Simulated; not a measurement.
# RuNaO2, a composed functional: a self-consistent calculation at fixed positions

Program: an electronic-structure code (development build), plane waves with its own PAW datasets. The cell is strained, with displaced atoms. It was generated, and needn't be a real material.

## Input

Lengths are in Å, energies in eV and positions fractional. Keys for the starting density, mixing and convergence are left out.

```yaml
crystal:
  lattice:
    - [1.467885, 2.547933, -0.017401]
    - [-1.46278, 2.544986, -0.012776]
    - [-0.010126, -1.72937, 5.376188]
  atoms:
    - { symbol: Ru, position: [0.51851, 0.483343, 0.491444], spin: 2.0 }
    - { symbol: Na, position: [0.960596, 0.035601, 0.001823] }
    - { symbol: O, position: [0.24274, 0.260534, 0.707401] }
    - { symbol: O, position: [0.79031, 0.755038, 0.286773] }
kpoints:
  mp_grid: { grid: [7, 7, 4], shift: [0, 0, 0] }
magnetization:
  spin_polarized: true
scf:
  occupations: { method: fermi_dirac }
hamiltonian:
  pseudopotentials: { kind: paw }
  xc: { exchange: pbesol, correlation: pbesol, exx: { coeff: 0.385 } }
basis:
  ecutwfc: 420
```

## Result

- Free energy: -8454.0796 eV per cell, -2113.5199 eV per atom (its zero depends on the PAW datasets)
- Energy extrapolated to zero smearing: -8454.0796 eV per cell
- Valence electrons: 37
- k-points at the start of the run: 99
- Spin: collinear
- Total spin moment of the cell: about 1.0 μB

Electrons near each atom are the smooth valence density's integral over a sphere (radii in Å: Ru 1.40, Na 1.40, O 0.95). The spheres may overlap, only waves up to 11 Å⁻¹ are summed, and the values aren't ionic charges. The spin moments are the program's own, from other spheres that don't overlap.

| Atom | Electrons | Spin moment, μB |
|---|---|---|
| Ru 1 | 15.70 | 0.67 |
| Na 2 | 8.66 | 0.00 |
| O 3 | 5.81 | 0.05 |
| O 4 | 5.84 | 0.05 |

Long-wave Fourier components of the smooth valence density, as the integral over the cell of the density times exp(-iG·r), in electrons:

| h k l | d, Å | Re | Im |
|---|---|---|---|
| 0 0 1 | 5.366 | -8.10 | -0.84 |
| 0 0 2 | 2.683 | 7.57 | 0.52 |
| 1 1 -1 | 2.520 | -0.86 | 0.59 |
| 1 0 0 | 2.508 | -0.74 | 2.32 |
| 0 1 0 | 2.506 | -1.99 | -2.18 |
| 1 0 -1 | 2.430 | 5.86 | 1.19 |
| 0 1 -1 | 2.423 | 6.18 | -0.39 |
| 1 1 0 | 2.420 | 6.20 | 1.21 |
| 1 1 -2 | 2.163 | 18.3 | -1.70 |
| 0 1 1 | 2.144 | 18.3 | -0.48 |
| 1 0 1 | 2.141 | 18.0 | 0.39 |
| 1 0 -2 | 2.004 | 1.37 | 2.46 |
| 0 1 -2 | 1.996 | 2.27 | -1.31 |
| 1 1 1 | 1.986 | 1.64 | -0.47 |

This state isn't known to be the ground state.
